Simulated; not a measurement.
# RbF3V, a composed functional: a self-consistent calculation at fixed positions

Program: an electronic-structure code (development build), plane waves with its own PAW datasets. The cell is strained, with displaced atoms. It was generated, and needn't be a real material.

## Input

Lengths are in Å, energies in eV and positions fractional. Keys for the starting density, mixing and convergence are left out.

```yaml
crystal:
  lattice:
    - [4.325506, 0.00801, -0.022178]
    - [0.00801, 4.106179, 0.004996]
    - [-0.022178, 0.004996, 4.230288]
  atoms:
    - { symbol: Rb, position: [0.015223, 0.996003, 0.997052], spin: 0.0 }
    - { symbol: F, position: [0.504009, 0.518091, 0.999933], spin: 0.0 }
    - { symbol: F, position: [0.994973, 0.487482, 0.503352], spin: 0.0 }
    - { symbol: F, position: [0.492266, 0.002714, 0.50305], spin: 0.0 }
    - { symbol: V, position: [0.511142, 0.503246, 0.502095], spin: 2.0 }
kpoints:
  mp_grid: { grid: [3, 3, 3], shift: [0, 0, 0] }
magnetization:
  spin_polarized: true
scf:
  occupations: { method: methfessel_paxton, width: 0.2033 }
hamiltonian:
  pseudopotentials: { kind: paw }
  xc:
    exchange: pbe
    correlation: pbe
    exx: { coeff: 0.213, omega: 0.33 }
basis:
  ecutwfc: 420
```

## Result

The hybrid ran on the mesh above. Its free energy and density were then corrected to a 4×5×4 mesh, by adding the change that a PBE run showed between the two meshes.

- Free energy: -8611.4711 eV per cell, -1722.2942 eV per atom (its zero depends on the PAW datasets)
- Valence electrons: 43
- k-points at the start of the run: 14
- Spin: collinear
- Total spin moment of the cell: about 3.0 μB

Electrons near each atom are the smooth valence density's integral over a sphere (radii in Å: Rb 1.40, F 0.96, V 1.40). The spheres may overlap, only waves up to 11 Å⁻¹ are summed, and the values aren't ionic charges. The spin moments are the program's own, from other spheres that don't overlap.

| Atom | Electrons | Spin moment, μB |
|---|---|---|
| Rb 1 | 7.47 | 0.00 |
| F 2 | 6.76 | 0.02 |
| F 3 | 6.75 | 0.02 |
| F 4 | 6.77 | 0.03 |
| V 5 | 12.15 | 2.25 |

Long-wave Fourier components of the smooth valence density, as its integral over the cell times exp(-iG·r), in electrons:

| h k l | d, Å | Re | Im |
|---|---|---|---|
| 1 0 0 | 4.325 | -10.5 | 0.20 |
| 0 0 1 | 4.230 | -10.5 | 0.50 |
| 0 1 0 | 4.106 | -10.4 | 0.46 |
| 1 0 -1 | 3.040 | 7.06 | -0.74 |
| 1 0 1 | 3.009 | 6.98 | -0.79 |
| 1 1 0 | 2.984 | 6.90 | -2.61 |
| 1 -1 0 | 2.972 | 6.89 | -0.53 |
| 0 1 1 | 2.950 | 6.89 | 1.04 |
| 0 1 -1 | 2.943 | 6.86 | 1.13 |
| 1 1 -1 | 2.444 | 10.3 | 0.51 |
| 1 -1 -1 | 2.442 | 10.3 | 0.56 |
| 1 1 1 | 2.432 | 10.3 | 0.42 |
| 1 -1 1 | 2.422 | 10.2 | 0.48 |
| 2 0 0 | 2.163 | 21.6 | -0.84 |

This state isn't known to be the ground state.
